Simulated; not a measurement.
# HfGe6Fe5, PBE: a self-consistent calculation at fixed positions

Program: an electronic-structure code (development build), plane waves with its own PAW datasets. The cell is a crystal's, with a point defect. It was generated, and needn't be a real material.

## Input

Lengths are in Å, energies in eV and positions fractional. Keys for the starting density, mixing and convergence are left out.

```yaml
crystal:
  lattice:
    - [5.074712, 0.047827, -0.007075]
    - [-2.495936, 4.476828, -0.060284]
    - [-0.011285, -0.117543, 8.088183]
  atoms:
    - { symbol: Hf, position: [0.990543, 0.994189, 0.002407] }
    - { symbol: Ge, position: [0.333756, 0.668661, 0.508185] }
    - { symbol: Ge, position: [0.66623, 0.326334, 0.502893] }
    - { symbol: Ge, position: [0.337342, 0.665435, 0.992609] }
    - { symbol: Ge, position: [0.672514, 0.343036, 0.004056] }
    - { symbol: Ge, position: [0.990974, 0.003645, 0.339023] }
    - { symbol: Ge, position: [0.007503, 0.995347, 0.653383] }
    - { symbol: Fe, position: [0.511739, 0.514939, 0.24739] }
    - { symbol: Fe, position: [0.992608, 0.485581, 0.25616] }
    - { symbol: Fe, position: [0.995477, 0.499931, 0.751878] }
    - { symbol: Fe, position: [0.502227, 0.505403, 0.758909] }
    - { symbol: Fe, position: [0.496334, 0.00482, 0.756715] }
kpoints:
  mp_grid: { grid: [4, 4, 3], shift: [0.0, 0.0, 0.0] }
magnetization:
  spin_polarized: false
scf:
  occupations: { method: fermi_dirac }
  lower_state_search: "off"
hamiltonian:
  pseudopotentials: { kind: paw }
  xc: pbe
basis:
  ecutwfc: 420
```

## Result

- Free energy: -63894.4602 eV per cell, -5324.5383 eV per atom (its zero depends on the PAW datasets)
- Energy extrapolated to zero smearing: -63894.1582 eV per cell
- Valence electrons: 190
- k-points at the start of the run: 26
- Spin: not polarised

Electrons near each atom are the smooth valence density's integral over a sphere (radii in Å: Hf 1.40, Ge 1.40, Fe 1.40). The spheres may overlap, only waves up to 11 Å⁻¹ are summed, and the values aren't ionic charges.

| Atom | Electrons |
|---|---|
| Hf 1 | 23.84 |
| Ge 2 | 13.04 |
| Ge 3 | 13.02 |
| Ge 4 | 13.25 |
| Ge 5 | 13.25 |
| Ge 6 | 12.96 |
| Ge 7 | 13.02 |
| Fe 8 | 15.82 |
| Fe 9 | 15.81 |
| Fe 10 | 16.02 |
| Fe 11 | 16.05 |
| Fe 12 | 15.99 |

Long-wave Fourier components of the smooth valence density, as its integral over the cell times exp(-iG·r), in electrons:

| h k l | d, Å | Re | Im |
|---|---|---|---|
| 0 0 1 | 8.086 | 11.2 | 15.6 |
| 0 1 0 | 4.499 | -19.7 | 1.10 |
| 1 0 0 | 4.455 | 7.52 | 3.64 |
| 1 -1 0 | 4.385 | 7.47 | 0.81 |
| 0 0 2 | 4.043 | -9.78 | 1.36 |
| 0 1 -1 | 3.980 | 8.23 | -10.6 |
| 1 0 -1 | 3.929 | 2.91 | 15.6 |
| 0 1 1 | 3.884 | 5.20 | 13.0 |
| 1 0 1 | 3.876 | 9.46 | -12.5 |
| 1 -1 1 | 3.874 | 11.7 | -13.7 |
| 1 -1 -1 | 3.836 | 7.59 | 14.3 |
| 0 1 -2 | 3.051 | 24.8 | 2.19 |
| 1 0 -2 | 3.018 | 2.21 | 0.86 |
| 1 -1 2 | 2.990 | 0.02 | -1.15 |

This state isn't known to be the ground state.
